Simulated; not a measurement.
# Cl2Lu, r2SCAN: a self-consistent calculation at fixed positions

Program: an electronic-structure code (development build), plane waves with its own PAW datasets. The cell is a known structure type with other elements put in, at an estimated volume. It was generated, and needn't be a real material.

## Input

Lengths are in Å, energies in eV and positions fractional. Keys for the starting density, mixing and convergence are left out.

```yaml
crystal:
  lattice:
    - [0.0, 4.435999, 0.0]
    - [4.435999, 0.0, 0.0]
    - [2.217999, 2.217999, -3.779891]
  atoms:
    - { symbol: Cl, position: [0.388, 0.388, 0.224] }
    - { symbol: Cl, position: [0.612, 0.612, 0.776] }
    - { symbol: Lu, position: [0.0, 0.0, 0.0] }
kpoints:
  mp_grid: { grid: [5, 5, 5], shift: [0.0, 0.0, 0.0] }
magnetization:
  spin_polarized: false
scf:
  occupations: { method: cold, width: 0.1287 }
  lower_state_search: "off"
hamiltonian:
  pseudopotentials: { kind: paw }
  xc: r2scan
basis:
  ecutwfc: 500
```

## Result

- Free energy: -16906.1648 eV per cell, -5635.3883 eV per atom (its zero depends on the PAW datasets)
- Energy extrapolated to zero smearing: -16906.1635 eV per cell
- Valence electrons: 39
- k-points at the start of the run: 18
- Spin: not polarised

Electrons near each atom are the smooth valence density's integral over a sphere (radii in Å: Cl 1.28, Lu 1.40). The spheres may overlap, only waves up to 11 Å⁻¹ are summed, and the values aren't ionic charges.

| Atom | Electrons |
|---|---|
| Cl 1 | 6.99 |
| Cl 2 | 6.99 |
| Lu 3 | 22.69 |

Long-wave Fourier components of the smooth valence density, as its integral over the cell times exp(-iG·r), in electrons:

| h k l | d, Å | Re | Im |
|---|---|---|---|
| 0 1 0 | 3.826 | 12.4 | 0.00 |
| 0 1 1 | 3.826 | 12.4 | 0.00 |
| 1 0 0 | 3.826 | 12.4 | 0.00 |
| 1 0 1 | 3.826 | 12.4 | 0.00 |
| 0 0 1 | 3.780 | 20.5 | 0.00 |
| 1 -1 0 | 3.137 | 24.8 | 0.00 |
| 1 1 1 | 3.137 | 24.8 | 0.00 |
| 1 1 2 | 2.414 | 15.5 | 0.00 |
| 1 1 0 | 2.414 | 15.5 | 0.00 |
| 1 -1 1 | 2.414 | 15.5 | 0.00 |
| 1 -1 -1 | 2.414 | 15.5 | 0.00 |
| 0 2 1 | 2.218 | 17.9 | 0.00 |
| 2 0 1 | 2.218 | 17.9 | 0.00 |
| 0 1 2 | 2.191 | 15.7 | 0.00 |

This state isn't known to be the ground state.
